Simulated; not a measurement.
# Se2Ti, r2SCAN: a self-consistent calculation at fixed positions

Program: an electronic-structure code (development build), plane waves with its own PAW datasets. The cell matches entry 1537860 of the Crystallography Open Database, at 1.017 times its volume per atom.

## Input

Lengths are in Å, energies in eV and positions fractional. Keys for the starting density, mixing and convergence are left out.

```yaml
crystal:
  lattice:
    - [3.567625, 0.0, 0.0]
    - [-1.783812, 3.089656, 0.0]
    - [0.0, 0.0, 6.031176]
  atoms:
    - { symbol: Se, position: [0.3333, 0.6667, 0.25] }
    - { symbol: Se, position: [0.6667, 0.3333, 0.75] }
    - { symbol: Ti, position: [0.0, 0.0, 0.0] }
kpoints:
  mp_grid: { grid: [6, 6, 3], shift: [0.0, 0.0, 0.0] }
magnetization:
  spin_polarized: false
scf:
  occupations: { method: fermi_dirac, width: 0.0339 }
  lower_state_search: "off"
hamiltonian:
  pseudopotentials: { kind: paw }
  xc: r2scan
basis:
  ecutwfc: 500
```

## Result

- Free energy: -13464.4954 eV per cell, -4488.1651 eV per atom (its zero depends on the PAW datasets)
- Energy extrapolated to zero smearing: -13464.4922 eV per cell
- Valence electrons: 44
- k-points at the start of the run: 34
- Spin: not polarised

Electrons near each atom are the smooth valence density's integral over a sphere (radii in Å: Se 1.40, Ti 1.40). The spheres may overlap, only waves up to 11 Å⁻¹ are summed, and the values aren't ionic charges.

| Atom | Electrons |
|---|---|
| Se 1 | 15.14 |
| Se 2 | 15.14 |
| Ti 3 | 10.94 |

Long-wave Fourier components of the smooth valence density, as its integral over the cell times exp(-iG·r), in electrons:

| h k l | d, Å | Re | Im |
|---|---|---|---|
| 0 0 1 | 6.031 | 10.2 | 0.00 |
| 0 1 0 | 3.090 | -3.75 | 0.00 |
| 1 0 0 | 3.090 | -3.75 | 0.00 |
| 1 -1 0 | 3.090 | -3.76 | 0.00 |
| 0 0 2 | 3.016 | -14.6 | 0.00 |
| 0 1 1 | 2.750 | 24.5 | 0.00 |
| 0 1 -1 | 2.750 | -11.1 | 0.00 |
| 1 0 1 | 2.750 | -11.1 | 0.00 |
| 1 0 -1 | 2.750 | 24.5 | 0.00 |
| 1 -1 1 | 2.750 | 24.4 | 0.00 |
| 1 -1 -1 | 2.750 | -11.1 | 0.00 |
| 0 1 2 | 2.158 | 13.7 | 0.00 |
| 0 1 -2 | 2.158 | 13.5 | 0.00 |
| 1 0 2 | 2.158 | 13.5 | 0.00 |

This state isn't known to be the ground state.
